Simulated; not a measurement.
# Pb4Te4Pd6, PBE: a self-consistent calculation at fixed positions

Program: an electronic-structure code (development build), plane waves with its own PAW datasets. The cell is strained, with displaced atoms. It was generated, and needn't be a real material.

## Input

Lengths are in Å, energies in eV and positions fractional. Keys for the starting density, mixing and convergence are left out.

```yaml
crystal:
  lattice:
    - [8.402195, -0.147584, 0.137038]
    - [-0.101915, 6.191108, -0.193097]
    - [0.100676, -0.205428, 6.252962]
  atoms:
    - { symbol: Pb, position: [0.231168, 0.731818, 0.806831] }
    - { symbol: Pb, position: [0.758482, 0.254924, 0.177606] }
    - { symbol: Pb, position: [0.262081, 0.261029, 0.230769] }
    - { symbol: Pb, position: [0.771785, 0.757145, 0.744559] }
    - { symbol: Te, position: [0.941374, 0.225723, 0.67434] }
    - { symbol: Te, position: [0.58542, 0.22609, 0.680565] }
    - { symbol: Te, position: [0.421373, 0.771902, 0.367058] }
    - { symbol: Te, position: [0.039505, 0.743422, 0.369473] }
    - { symbol: Pd, position: [0.248081, 0.243878, 0.796925] }
    - { symbol: Pd, position: [0.780798, 0.76129, 0.242346] }
    - { symbol: Pd, position: [0.990299, 0.996207, 0.031963] }
    - { symbol: Pd, position: [0.539772, 0.479583, 2.0e-06] }
    - { symbol: Pd, position: [0.500689, 0.993493, 0.980543] }
    - { symbol: Pd, position: [0.992832, 0.492466, 0.004953] }
kpoints:
  mp_grid: { grid: [2, 3, 3], shift: [0.0, 0.0, 0.5] }
magnetization:
  spin_polarized: false
scf:
  occupations: { method: fermi_dirac }
  lower_state_search: "off"
hamiltonian:
  pseudopotentials: { kind: paw }
  xc: pbe
basis:
  ecutwfc: 420
```

## Result

- Free energy: -117385.1703 eV per cell, -8384.6550 eV per atom (its zero depends on the PAW datasets)
- Energy extrapolated to zero smearing: -117385.0880 eV per cell
- Valence electrons: 228
- k-points at the start of the run: 10
- Spin: not polarised

Electrons near each atom are the smooth valence density's integral over a sphere (radii in Å: Pb 1.40, Te 1.40, Pd 1.40). The spheres may overlap, only waves up to 11 Å⁻¹ are summed, and the values aren't ionic charges.

| Atom | Electrons |
|---|---|
| Pb 1 | 11.97 |
| Pb 2 | 12.09 |
| Pb 3 | 11.95 |
| Pb 4 | 11.97 |
| Te 5 | 14.15 |
| Te 6 | 14.22 |
| Te 7 | 14.02 |
| Te 8 | 14.27 |
| Pd 9 | 17.24 |
| Pd 10 | 17.43 |
| Pd 11 | 17.39 |
| Pd 12 | 17.34 |
| Pd 13 | 17.32 |
| Pd 14 | 17.44 |

Long-wave Fourier components of the smooth valence density, as its integral over the cell times exp(-iG·r), in electrons:

| h k l | d, Å | Re | Im |
|---|---|---|---|
| 1 0 0 | 8.396 | 9.25 | 7.95 |
| 0 0 1 | 6.241 | 49.0 | 2.53 |
| 0 1 0 | 6.179 | 5.39 | -1.68 |
| 1 0 1 | 5.084 | 10.5 | -2.81 |
| 1 -1 0 | 5.055 | 7.19 | -6.81 |
| 1 0 -1 | 4.936 | -11.9 | 7.64 |
| 1 1 0 | 4.901 | -11.7 | 6.98 |
| 0 1 -1 | 4.537 | -32.5 | -15.2 |
| 0 1 1 | 4.259 | 25.8 | -11.7 |
| 2 0 0 | 4.198 | 20.6 | 5.81 |
| 1 -1 1 | 4.071 | 4.53 | -10.5 |
| 1 1 -1 | 3.916 | -8.01 | -2.66 |
| 1 -1 -1 | 3.800 | 11.0 | 1.93 |
| 1 1 1 | 3.796 | -6.04 | -1.69 |

This state isn't known to be the ground state.
